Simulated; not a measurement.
# Pt4Hg2Se6, PBE: a self-consistent calculation at fixed positions

Program: an electronic-structure code (development build), plane waves with its own PAW datasets. The cell matches entry 9016399 of the Crystallography Open Database, at 0.996 times its volume per atom.

## Input

Lengths are in Å, energies in eV and positions fractional. Keys for the starting density, mixing and convergence are left out.

```yaml
crystal:
  lattice:
    - [7.336822, 0.0, 0.0]
    - [0.0, 7.336822, 0.0]
    - [0.0, 0.0, 5.28766]
  atoms:
    - { symbol: Pt, position: [0.0, 0.0, 0.0] }
    - { symbol: Pt, position: [0.5, 0.0, 0.0] }
    - { symbol: Pt, position: [0.0, 0.5, 0.0] }
    - { symbol: Pt, position: [0.5, 0.5, 0.0] }
    - { symbol: Hg, position: [0.33333, 0.66667, 0.3507] }
    - { symbol: Hg, position: [0.66667, 0.33333, 0.6493] }
    - { symbol: Se, position: [0.8196, 0.1804, 0.2492] }
    - { symbol: Se, position: [0.8196, 0.6392, 0.2492] }
    - { symbol: Se, position: [0.3608, 0.1804, 0.2492] }
    - { symbol: Se, position: [0.1804, 0.8196, 0.7508] }
    - { symbol: Se, position: [0.6392, 0.8196, 0.7508] }
    - { symbol: Se, position: [0.1804, 0.3608, 0.7508] }
kpoints:
  mp_grid: { grid: [3, 3, 4], shift: [0.5, 0.5, 0.5] }
magnetization:
  spin_polarized: false
scf:
  occupations: { method: fermi_dirac }
  lower_state_search: "off"
hamiltonian:
  pseudopotentials: { kind: paw }
  xc: pbe
basis:
  ecutwfc: 420
```

## Result

- Free energy: -110527.3000 eV per cell, -9210.6083 eV per atom (its zero depends on the PAW datasets)
- Energy extrapolated to zero smearing: -110527.1726 eV per cell
- Valence electrons: 208
- k-points at the start of the run: 12
- Spin: not polarised

Electrons near each atom are the smooth valence density's integral over a sphere (radii in Å: Pt 1.40, Hg 1.40, Se 1.40). The spheres may overlap, only waves up to 11 Å⁻¹ are summed, and the values aren't ionic charges.

| Atom | Electrons |
|---|---|
| Pt 1 | 16.98 |
| Pt 2 | 17.40 |
| Pt 3 | 17.40 |
| Pt 4 | 16.82 |
| Hg 5 | 18.58 |
| Hg 6 | 18.58 |
| Se 7 | 15.02 |
| Se 8 | 15.22 |
| Se 9 | 15.22 |
| Se 10 | 15.02 |
| Se 11 | 15.22 |
| Se 12 | 15.22 |

Long-wave Fourier components of the smooth valence density, as the integral over the cell of the density times exp(-iG·r), in electrons:

| h k l | d, Å | Re | Im |
|---|---|---|---|
| 0 1 0 | 7.337 | -12.2 | 0.00 |
| 1 0 0 | 7.337 | -12.2 | 0.00 |
| 0 0 1 | 5.288 | 40.9 | 0.00 |
| 1 1 0 | 5.188 | 7.89 | 0.00 |
| 1 -1 0 | 5.188 | -11.0 | 0.00 |
| 0 1 1 | 4.290 | 4.01 | 0.00 |
| 0 1 -1 | 4.290 | 14.4 | 0.00 |
| 1 0 1 | 4.290 | 14.4 | 0.00 |
| 1 0 -1 | 4.290 | 4.01 | 0.00 |
| 1 1 1 | 3.703 | -17.1 | 0.00 |
| 1 1 -1 | 3.703 | -17.1 | 0.00 |
| 1 -1 1 | 3.703 | 3.29 | 0.00 |
| 1 -1 -1 | 3.703 | 13.5 | 0.00 |
| 0 2 0 | 3.668 | 1.01 | 0.00 |

This state isn't known to be the ground state.
